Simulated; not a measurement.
# GeLiSi, PBE: a self-consistent calculation at fixed positions

Program: an electronic-structure code (development build), plane waves with its own PAW datasets. The cell is a known structure type with other elements put in, then strained and with its atoms displaced. It was generated, and needn't be a real material.

## Input

Lengths are in Å, energies in eV and positions fractional. Keys for the starting density, mixing and convergence are left out.

```yaml
crystal:
  lattice:
    - [0.038131, 3.309636, 3.318879]
    - [2.851504, 0.189997, 3.167013]
    - [2.867198, 3.173465, 0.174302]
  atoms:
    - { symbol: Ge, position: [0.526185, 0.501376, 0.426005] }
    - { symbol: Li, position: [0.007704, 0.961004, 0.999981] }
    - { symbol: Si, position: [0.317186, 0.205932, 0.206674] }
kpoints:
  mp_grid: { grid: [5, 5, 5], shift: [0.0, 0.0, 0.5] }
magnetization:
  spin_polarized: false
scf:
  occupations: { method: fermi_dirac }
  lower_state_search: "off"
hamiltonian:
  pseudopotentials: { kind: paw }
  xc: pbe
basis:
  ecutwfc: 420
```

## Result

- Free energy: -5135.1404 eV per cell, -1711.7135 eV per atom (its zero depends on the PAW datasets)
- Energy extrapolated to zero smearing: -5135.1130 eV per cell
- Valence electrons: 21
- k-points at the start of the run: 63
- Spin: not polarised

Electrons near each atom are the smooth valence density's integral over a sphere (radii in Å: Ge 1.40, Li 1.40, Si 1.40). The spheres may overlap, only waves up to 11 Å⁻¹ are summed, and the values aren't ionic charges.

| Atom | Electrons |
|---|---|
| Ge 1 | 12.89 |
| Li 2 | 2.81 |
| Si 3 | 3.27 |

Long-wave Fourier components of the smooth valence density, as its integral over the cell times exp(-iG·r), in electrons:

| h k l | d, Å | Re | Im |
|---|---|---|---|
| 1 1 1 | 3.647 | -8.40 | -1.00 |
| 1 0 0 | 3.584 | -9.05 | 0.20 |
| 0 0 1 | 3.403 | -6.89 | -6.08 |
| 0 1 0 | 3.378 | -7.98 | -0.82 |
| 1 1 0 | 3.143 | 10.4 | -1.15 |
| 1 0 1 | 3.134 | 10.1 | 3.03 |
| 0 1 1 | 2.840 | 9.33 | 4.09 |
| 2 1 1 | 2.343 | 10.1 | 1.18 |
| 1 1 2 | 2.123 | 7.15 | 5.57 |
| 1 2 1 | 2.114 | 8.75 | 2.82 |
| 0 1 -1 | 2.113 | 8.31 | -3.07 |
| 1 0 -1 | 2.101 | 7.71 | -4.59 |
| 1 -1 0 | 2.086 | 8.88 | -1.64 |
| 2 1 2 | 1.937 | -4.47 | -3.70 |

This state isn't known to be the ground state.
